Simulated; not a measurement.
# B6Cr2Th, a composed functional: a self-consistent calculation at fixed positions

Program: an electronic-structure code (development build), plane waves with its own PAW datasets. The cell is strained, with displaced atoms. It was generated, and needn't be a real material.

## Input

Lengths are in Å, energies in eV and positions fractional. Keys for the starting density, mixing and convergence are left out.

```yaml
crystal:
  lattice:
    - [-1.535185, 3.253632, 4.140929]
    - [3.119625, 0.012677, 0.008608]
    - [1.561642, 3.300948, -4.168225]
  atoms:
    - { symbol: B, position: [0.521359, 0.329138, 0.954466] }
    - { symbol: B, position: [0.046814, 0.321261, 0.441141] }
    - { symbol: B, position: [0.470747, 0.669605, 0.103071] }
    - { symbol: B, position: [0.956823, 0.672639, 0.526892] }
    - { symbol: Cr, position: [0.317228, 0.850924, 0.674917] }
    - { symbol: Cr, position: [0.677023, 0.126538, 0.362951] }
    - { symbol: Th, position: [0.963425, 0.995541, 0.002467] }
    - { symbol: B, position: [0.621135, 0.558102, 0.600389] }
    - { symbol: B, position: [0.376044, 0.501655, 0.346122] }
kpoints:
  mp_grid: { grid: [4, 6, 4], shift: [0.5, 0.0, 0.5] }
magnetization:
  spin_polarized: false
scf:
  occupations: { method: fermi_dirac }
  lower_state_search: "off"
hamiltonian:
  pseudopotentials: { kind: paw }
  xc:
    exchange: { pbe: { weight: 1.0, kappa: 1.271, mu: 0.1578 } }
    correlation: lda
basis:
  ecutwfc: 420
```

## Result

- Free energy: -20939.9197 eV per cell, -2326.6577 eV per atom (its zero depends on the PAW datasets)
- Energy extrapolated to zero smearing: -20939.8460 eV per cell
- Valence electrons: 58
- k-points at the start of the run: 48
- Spin: not polarised

Electrons near each atom are the smooth valence density's integral over a sphere (radii in Å: B 1.15, Cr 1.40, Th 1.40). The spheres may overlap, only waves up to 11 Å⁻¹ are summed, and the values aren't ionic charges.

| Atom | Electrons |
|---|---|
| B 1 | 3.26 |
| B 2 | 3.60 |
| B 3 | 3.70 |
| B 4 | 3.65 |
| Cr 5 | 14.15 |
| Cr 6 | 14.77 |
| Th 7 | 8.82 |
| B 8 | 3.42 |
| B 9 | 3.65 |

Long-wave Fourier components of the smooth valence density, as the integral over the cell of the density times exp(-iG·r), in electrons:

| h k l | d, Å | Re | Im |
|---|---|---|---|
| 0 0 1 | 5.169 | -8.94 | -0.30 |
| 1 0 0 | 5.127 | -5.97 | 1.46 |
| 1 0 -1 | 4.159 | -7.87 | -0.98 |
| 1 0 1 | 3.277 | 17.9 | -0.77 |
| 0 1 0 | 2.926 | 10.3 | 1.48 |
| 1 -1 -1 | 2.916 | 6.16 | 1.06 |
| 0 1 1 | 2.826 | -12.9 | 1.03 |
| 1 -1 0 | 2.808 | -11.7 | 2.18 |
| 0 0 2 | 2.584 | -0.48 | 1.29 |
| 2 0 0 | 2.564 | -4.25 | 0.88 |
| 1 0 -2 | 2.561 | 17.8 | 4.75 |
| 2 0 -1 | 2.546 | 16.9 | 4.64 |
| 1 1 0 | 2.339 | 9.29 | 0.95 |
| 0 1 -1 | 2.336 | 7.22 | -0.07 |

This state isn't known to be the ground state. Spin polarisation was switched off, and a magnetic state may lie much lower.
